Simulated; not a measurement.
# Cu4Pb2O4, PBE: a self-consistent calculation at fixed positions

Program: an electronic-structure code (development build), plane waves with its own PAW datasets. The cell is strained, with displaced atoms. It was generated, and needn't be a real material.

## Input

Lengths are in Å, energies in eV and positions fractional. Keys for the starting density, mixing and convergence are left out.

```yaml
crystal:
  lattice:
    - [4.106669, 4.141155, 0.002547]
    - [4.110689, -4.145142, -0.003017]
    - [4.070606, -0.004945, -4.418831]
  atoms:
    - { symbol: Cu, position: [0.000326, 0.996786, 0.005095] }
    - { symbol: Cu, position: [0.999412, 0.004208, 0.49383] }
    - { symbol: Pb, position: [0.368644, 0.631144, 0.749094] }
    - { symbol: Pb, position: [0.620461, 0.37635, 0.251014] }
    - { symbol: O, position: [0.357646, 0.994599, 0.784784] }
    - { symbol: O, position: [0.007777, 0.641432, 0.714248] }
    - { symbol: O, position: [0.650196, 0.011226, 0.204421] }
    - { symbol: O, position: [0.987057, 0.35506, 0.294306] }
    - { symbol: Cu, position: [0.496603, 0.995726, 0.003899] }
    - { symbol: Cu, position: [0.99879, 0.50667, 0.49928] }
kpoints:
  mp_grid: { grid: [4, 4, 4], shift: [0.0, 0.0, 0.5] }
magnetization:
  spin_polarized: false
scf:
  occupations: { method: methfessel_paxton, width: 0.2067 }
  lower_state_search: "off"
hamiltonian:
  pseudopotentials: { kind: paw }
  xc: pbe
basis:
  ecutwfc: 420
```

## Result

- Free energy: -52580.0672 eV per cell, -5258.0067 eV per atom (its zero depends on the PAW datasets)
- Energy extrapolated to zero smearing: -52580.0673 eV per cell
- Valence electrons: 128
- k-points at the start of the run: 32
- Spin: not polarised

Electrons near each atom are the smooth valence density's integral over a sphere (radii in Å: Cu 1.40, Pb 1.40, O 0.95). The spheres may overlap, only waves up to 11 Å⁻¹ are summed, and the values aren't ionic charges.

| Atom | Electrons |
|---|---|
| Cu 1 | 18.96 |
| Cu 2 | 18.89 |
| Pb 3 | 11.98 |
| Pb 4 | 11.93 |
| O 5 | 5.70 |
| O 6 | 5.71 |
| O 7 | 5.70 |
| O 8 | 5.70 |
| Cu 9 | 18.99 |
| Cu 10 | 19.03 |

Long-wave Fourier components of the smooth valence density, as the integral over the cell of the density times exp(-iG·r), in electrons:

| h k l | d, Å | Re | Im |
|---|---|---|---|
| 1 0 0 | 4.883 | 23.2 | -0.38 |
| 0 1 0 | 4.882 | 23.2 | 1.14 |
| 0 1 1 | 4.859 | 14.4 | -0.52 |
| 1 0 1 | 4.852 | -14.1 | -0.86 |
| 0 0 1 | 4.419 | -0.11 | -1.50 |
| 1 -1 0 | 4.143 | -13.9 | -0.59 |
| 1 1 1 | 4.109 | 0.11 | -1.42 |
| 1 -1 -1 | 3.024 | 2.06 | 1.68 |
| 1 1 0 | 3.022 | 4.95 | -0.03 |
| 1 -1 1 | 3.020 | -1.96 | -1.46 |
| 1 1 2 | 2.996 | 0.81 | 0.34 |
| 0 2 1 | 2.919 | 24.6 | 1.16 |
| 2 0 1 | 2.916 | -24.3 | -2.05 |
| 1 0 -1 | 2.637 | -46.2 | 0.25 |

This state isn't known to be the ground state.
